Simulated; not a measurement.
# Cr2F6Na2, PBE +U: a self-consistent calculation at fixed positions

Program: an electronic-structure code (development build), plane waves with its own PAW datasets. The cell is a known structure type with other elements put in, at an estimated volume. It was generated, and needn't be a real material.

## Input

Lengths are in Å, energies in eV and positions fractional. Keys for the starting density, mixing and convergence are left out.

```yaml
crystal:
  lattice:
    - [0.0, 4.16996748, 4.16996748]
    - [4.16996748, 0.0, 4.16996748]
    - [4.16996748, 4.16996748, 0.0]
  atoms:
    - { symbol: Cr, position: [0.0, 0.0, 0.0], spin: 4.0 }
    - { symbol: Cr, position: [0.5, 0.5, 0.5], spin: 4.0 }
    - { symbol: F, position: [0.75, 0.25, 0.25] }
    - { symbol: F, position: [0.25, 0.75, 0.75] }
    - { symbol: F, position: [0.25, 0.75, 0.25] }
    - { symbol: F, position: [0.75, 0.25, 0.75] }
    - { symbol: F, position: [0.25, 0.25, 0.75] }
    - { symbol: F, position: [0.75, 0.75, 0.25] }
    - { symbol: Na, position: [0.25, 0.25, 0.25] }
    - { symbol: Na, position: [0.75, 0.75, 0.75] }
kpoints:
  mp_grid: { grid: [4, 4, 4], shift: [0.0, 0.0, 0.0] }
magnetization:
  spin_polarized: true
scf:
  occupations: { method: fermi_dirac, width: 0.0949 }
hamiltonian:
  pseudopotentials: { kind: paw }
  xc: pbe
  hubbard:
    projectors: all-electron-ortho-atomic
    sites: [{ species: Cr, l: d, u_eff: 6.76 }]
basis:
  ecutwfc: 420
```

## Result

- Free energy: -14581.4043 eV per cell, -1458.1404 eV per atom (its zero depends on the PAW datasets)
- Energy extrapolated to zero smearing: -14581.4043 eV per cell
- Valence electrons: 88
- k-points at the start of the run: 36 (the crystal's symmetry wasn't imposed)
- Spin: collinear
- Total spin moment of the cell: about 8.0 μB

Electrons near each atom are the smooth valence density's integral over a sphere (radii in Å: Cr 1.40, F 0.96, Na 1.40). The spheres may overlap, only waves up to 11 Å⁻¹ are summed, and the values aren't ionic charges. The spin moments are the program's own, from other spheres that don't overlap.

| Atom | Electrons | Spin moment, μB |
|---|---|---|
| Cr 1 | 13.22 | 3.24 |
| Cr 2 | 13.22 | 3.24 |
| F 3 | 6.73 | 0.02 |
| F 4 | 6.73 | 0.02 |
| F 5 | 6.73 | 0.02 |
| F 6 | 6.73 | 0.02 |
| F 7 | 6.73 | 0.02 |
| F 8 | 6.73 | 0.02 |
| Na 9 | 8.06 | 0.00 |
| Na 10 | 8.06 | 0.00 |

Long-wave Fourier components of the smooth valence density, as its integral over the cell times exp(-iG·r), in electrons:

| h k l | d, Å | Re | Im |
|---|---|---|---|
| 0 1 1 | 4.170 | 19.7 | 0.00 |
| 1 0 1 | 4.170 | 19.8 | 0.00 |
| 1 1 0 | 4.170 | 19.8 | 0.00 |
| 0 1 -1 | 2.949 | 20.7 | 0.00 |
| 1 0 -1 | 2.949 | 20.6 | 0.00 |
| 1 1 2 | 2.949 | 20.6 | 0.00 |
| 1 -1 0 | 2.949 | 20.6 | 0.00 |
| 1 2 1 | 2.949 | 20.6 | 0.00 |
| 2 1 1 | 2.949 | 20.7 | 0.00 |
| 1 0 2 | 2.515 | -0.12 | 0.00 |
| 1 1 -1 | 2.515 | 0.12 | 0.00 |
| 1 2 0 | 2.515 | 0.12 | 0.00 |
| 1 -1 1 | 2.515 | -0.12 | 0.00 |
| 2 0 1 | 2.515 | -0.12 | 0.00 |

This state isn't known to be the ground state.
